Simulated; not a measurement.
# Re2K2F8Pb, r2SCAN: a self-consistent calculation at fixed positions

Program: an electronic-structure code (development build), plane waves with its own PAW datasets. The cell is a known structure type with other elements put in, at an estimated volume. It was generated, and needn't be a real material.

## Input

Lengths are in Å, energies in eV and positions fractional. Keys for the starting density, mixing and convergence are left out.

```yaml
crystal:
  lattice:
    - [5.58016457, 0.0, 0.0]
    - [-2.79008279, 4.83256566, 0.0]
    - [-2.79008279, 1.61085188, 6.99012105]
  atoms:
    - { symbol: Re, position: [0.407, 0.593, 0.221] }
    - { symbol: Re, position: [0.593, 0.407, 0.779] }
    - { symbol: K, position: [0.206, 0.794, 0.618] }
    - { symbol: K, position: [0.794, 0.206, 0.382] }
    - { symbol: F, position: [0.33, 0.67, 0.99] }
    - { symbol: F, position: [0.67, 0.33, 0.01] }
    - { symbol: Pb, position: [0.0, 0.0, 0.0] }
    - { symbol: F, position: [0.277, 0.723, 0.293] }
    - { symbol: F, position: [0.277, 0.261, 0.293] }
    - { symbol: F, position: [0.739, 0.723, 0.293] }
    - { symbol: F, position: [0.723, 0.277, 0.707] }
    - { symbol: F, position: [0.261, 0.277, 0.707] }
    - { symbol: F, position: [0.723, 0.739, 0.707] }
kpoints:
  mp_grid: { grid: [4, 4, 3], shift: [0.5, 0.5, 0.5] }
magnetization:
  spin_polarized: false
scf:
  occupations: { method: fermi_dirac }
  lower_state_search: "off"
hamiltonian:
  pseudopotentials: { kind: paw }
  xc: r2scan
basis:
  ecutwfc: 500
```

## Result

- Free energy: -43213.2228 eV per cell, -3324.0941 eV per atom (its zero depends on the PAW datasets)
- Energy extrapolated to zero smearing: -43213.0075 eV per cell
- Valence electrons: 118
- k-points at the start of the run: 16
- Spin: not polarised

Electrons near each atom are the smooth valence density's integral over a sphere (radii in Å: Re 1.40, K 1.40, F 0.96, Pb 1.40). The spheres may overlap, only waves up to 11 Å⁻¹ are summed, and the values aren't ionic charges.

| Atom | Electrons |
|---|---|
| Re 1 | 18.90 |
| Re 2 | 18.90 |
| K 3 | 7.87 |
| K 4 | 7.87 |
| F 5 | 7.07 |
| F 6 | 7.07 |
| Pb 7 | 12.13 |
| F 8 | 7.17 |
| F 9 | 7.17 |
| F 10 | 7.17 |
| F 11 | 7.17 |
| F 12 | 7.17 |
| F 13 | 7.17 |

Long-wave Fourier components of the smooth valence density, as its integral over the cell times exp(-iG·r), in electrons:

| h k l | d, Å | Re | Im |
|---|---|---|---|
| 0 0 1 | 6.990 | 8.41 | 0.00 |
| 0 1 0 | 4.709 | -15.9 | 0.00 |
| 1 0 0 | 4.709 | -15.9 | 0.00 |
| 1 -1 -1 | 4.709 | -15.9 | 0.00 |
| 0 1 1 | 4.389 | 14.1 | 0.00 |
| 1 0 -1 | 4.389 | 14.1 | 0.00 |
| 1 -1 0 | 4.389 | 14.1 | 0.00 |
| 1 0 1 | 3.553 | -13.7 | 0.00 |
| 0 1 -1 | 3.553 | -13.7 | 0.00 |
| 1 -1 -2 | 3.553 | -13.8 | 0.00 |
| 0 0 2 | 3.495 | -25.8 | 0.00 |
| 1 -1 1 | 3.167 | 26.9 | 0.00 |
| 0 1 2 | 3.167 | 26.9 | 0.00 |
| 1 0 -2 | 3.167 | 26.9 | 0.00 |

This state isn't known to be the ground state.
